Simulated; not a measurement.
# Ge6YLi6, a composed functional: a self-consistent calculation at fixed positions

Program: an electronic-structure code (development build), plane waves with its own PAW datasets. The cell is a known structure type with other elements put in, at an estimated volume. It was generated, and needn't be a real material.

## Input

Lengths are in Å, energies in eV and positions fractional. Keys for the starting density, mixing and convergence are left out.

```yaml
crystal:
  lattice:
    - [2.568972, 4.449585, 0.0]
    - [-2.568972, 4.449585, 0.0]
    - [0.0, 0.0, 7.926707]
  atoms:
    - { symbol: Ge, position: [0.3333, 0.3334, 0.0] }
    - { symbol: Ge, position: [0.6666, 0.6667, 0.0] }
    - { symbol: Ge, position: [0.0, 0.0, 0.3418] }
    - { symbol: Ge, position: [0.0, 0.0, 0.6582] }
    - { symbol: "Y", position: [0.0, 0.0, 0.0] }
    - { symbol: Li, position: [0.5, 0.5, 0.2491] }
    - { symbol: Li, position: [0.5, 0.0, 0.2491] }
    - { symbol: Li, position: [0.0, 0.5, 0.2491] }
    - { symbol: Li, position: [0.0, 0.5, 0.7509] }
    - { symbol: Li, position: [0.5, 0.0, 0.7509] }
    - { symbol: Li, position: [0.5, 0.5, 0.7509] }
    - { symbol: Ge, position: [0.3333, 0.3334, 0.5] }
    - { symbol: Ge, position: [0.6666, 0.6667, 0.5] }
kpoints:
  mp_grid: { grid: [4, 4, 3], shift: [0.0, 0.0, 0.0] }
magnetization:
  spin_polarized: false
scf:
  occupations: { method: fermi_dirac }
  lower_state_search: "off"
hamiltonian:
  pseudopotentials: { kind: paw }
  xc: { exchange: r2scan, correlation: pbe }
basis:
  ecutwfc: 500
```

## Result

- Free energy: -30906.1551 eV per cell, -2377.3965 eV per atom (its zero depends on the PAW datasets)
- Energy extrapolated to zero smearing: -30906.1150 eV per cell
- Valence electrons: 113
- k-points at the start of the run: 14
- Spin: not polarised

Electrons near each atom are the smooth valence density's integral over a sphere (radii in Å: Ge 1.40, Y 1.40, Li 1.40). The spheres may overlap, only waves up to 11 Å⁻¹ are summed, and the values aren't ionic charges.

| Atom | Electrons |
|---|---|
| Ge 1 | 13.15 |
| Ge 2 | 13.15 |
| Ge 3 | 13.00 |
| Ge 4 | 13.00 |
| Y 5 | 9.08 |
| Li 6 | 3.39 |
| Li 7 | 3.39 |
| Li 8 | 3.39 |
| Li 9 | 3.39 |
| Li 10 | 3.39 |
| Li 11 | 3.39 |
| Ge 12 | 12.91 |
| Ge 13 | 12.91 |

Long-wave Fourier components of the smooth valence density, as its integral over the cell times exp(-iG·r), in electrons:

| h k l | d, Å | Re | Im |
|---|---|---|---|
| 0 0 1 | 7.927 | -4.45 | 0.00 |
| 0 1 0 | 4.450 | 2.73 | 0.01 |
| 1 0 0 | 4.450 | 2.73 | -0.01 |
| 1 1 0 | 4.450 | 2.74 | 0.00 |
| 0 0 2 | 3.963 | 28.8 | 0.00 |
| 0 1 1 | 3.880 | -5.27 | 0.00 |
| 0 1 -1 | 3.880 | -5.27 | 0.00 |
| 1 0 1 | 3.880 | -5.27 | 0.00 |
| 1 0 -1 | 3.880 | -5.27 | 0.00 |
| 1 1 1 | 3.880 | -5.27 | 0.00 |
| 1 1 -1 | 3.880 | -5.27 | 0.00 |
| 0 1 2 | 2.959 | -18.1 | 0.01 |
| 0 1 -2 | 2.959 | -18.1 | 0.01 |
| 1 0 2 | 2.959 | -18.1 | -0.01 |

This state isn't known to be the ground state.
